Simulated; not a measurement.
# Fe2Cl4, PBEsol: a self-consistent calculation at fixed positions

Program: an electronic-structure code (development build), plane waves with its own PAW datasets. The cell is a known structure type with other elements put in, at an estimated volume. It was generated, and needn't be a real material.

## Input

Lengths are in Å, energies in eV and positions fractional. Keys for the starting density, mixing and convergence are left out.

```yaml
crystal:
  lattice:
    - [5.72135, 0.0, 0.0]
    - [0.0, 5.72135, 0.0]
    - [0.0, 0.0, 3.76093901]
  atoms:
    - { symbol: Fe, position: [0.0, 0.0, 0.0], spin: 4.0 }
    - { symbol: Fe, position: [0.5, 0.5, 0.5], spin: -4.0 }
    - { symbol: Cl, position: [0.304, 0.304, 0.0] }
    - { symbol: Cl, position: [0.696, 0.696, 0.0] }
    - { symbol: Cl, position: [0.804, 0.196, 0.5] }
    - { symbol: Cl, position: [0.196, 0.804, 0.5] }
kpoints:
  mp_grid: { grid: [3, 3, 5], shift: [0.5, 0.5, 0.0] }
magnetization:
  spin_polarized: true
scf:
  occupations: { method: fermi_dirac, width: 0.0977 }
hamiltonian:
  pseudopotentials: { kind: paw }
  xc: pbesol
basis:
  ecutwfc: 420
```

## Result

- Free energy: -13144.7381 eV per cell, -2190.7897 eV per atom (its zero depends on the PAW datasets)
- Energy extrapolated to zero smearing: -13144.6160 eV per cell
- Valence electrons: 60
- k-points at the start of the run: 12
- Spin: collinear
- Total spin moment of the cell: about 0.0 μB

Electrons near each atom are the smooth valence density's integral over a sphere (radii in Å: Fe 1.40, Cl 1.28). The spheres may overlap, only waves up to 11 Å⁻¹ are summed, and the values aren't ionic charges. The spin moments are the program's own, from other spheres that don't overlap.

| Atom | Electrons | Spin moment, μB |
|---|---|---|
| Fe 1 | 15.18 | 3.33 |
| Fe 2 | 15.18 | -3.34 |
| Cl 3 | 6.24 | -0.03 |
| Cl 4 | 6.24 | -0.03 |
| Cl 5 | 6.24 | 0.03 |
| Cl 6 | 6.24 | 0.03 |

Long-wave Fourier components of the smooth valence density, as the integral over the cell of the density times exp(-iG·r), in electrons:

| h k l | d, Å | Re | Im |
|---|---|---|---|
| 1 1 0 | 4.046 | 27.8 | 0.00 |
| 1 -1 0 | 4.046 | 27.8 | 0.00 |
| 0 1 1 | 3.143 | 18.2 | 0.00 |
| 0 1 -1 | 3.143 | 18.2 | 0.00 |
| 1 0 1 | 3.143 | 18.2 | 0.00 |
| 1 0 -1 | 3.143 | 18.2 | 0.00 |
| 0 2 0 | 2.861 | 12.0 | 0.00 |
| 2 0 0 | 2.861 | 12.0 | 0.00 |
| 1 1 1 | 2.755 | -10.8 | 0.00 |
| 1 1 -1 | 2.755 | -10.8 | 0.00 |
| 1 -1 1 | 2.755 | 10.8 | 0.00 |
| 1 -1 -1 | 2.755 | 10.8 | 0.00 |
| 1 2 0 | 2.559 | 6.38 | 0.00 |
| 1 -2 0 | 2.559 | -6.38 | 0.00 |

This state isn't known to be the ground state.
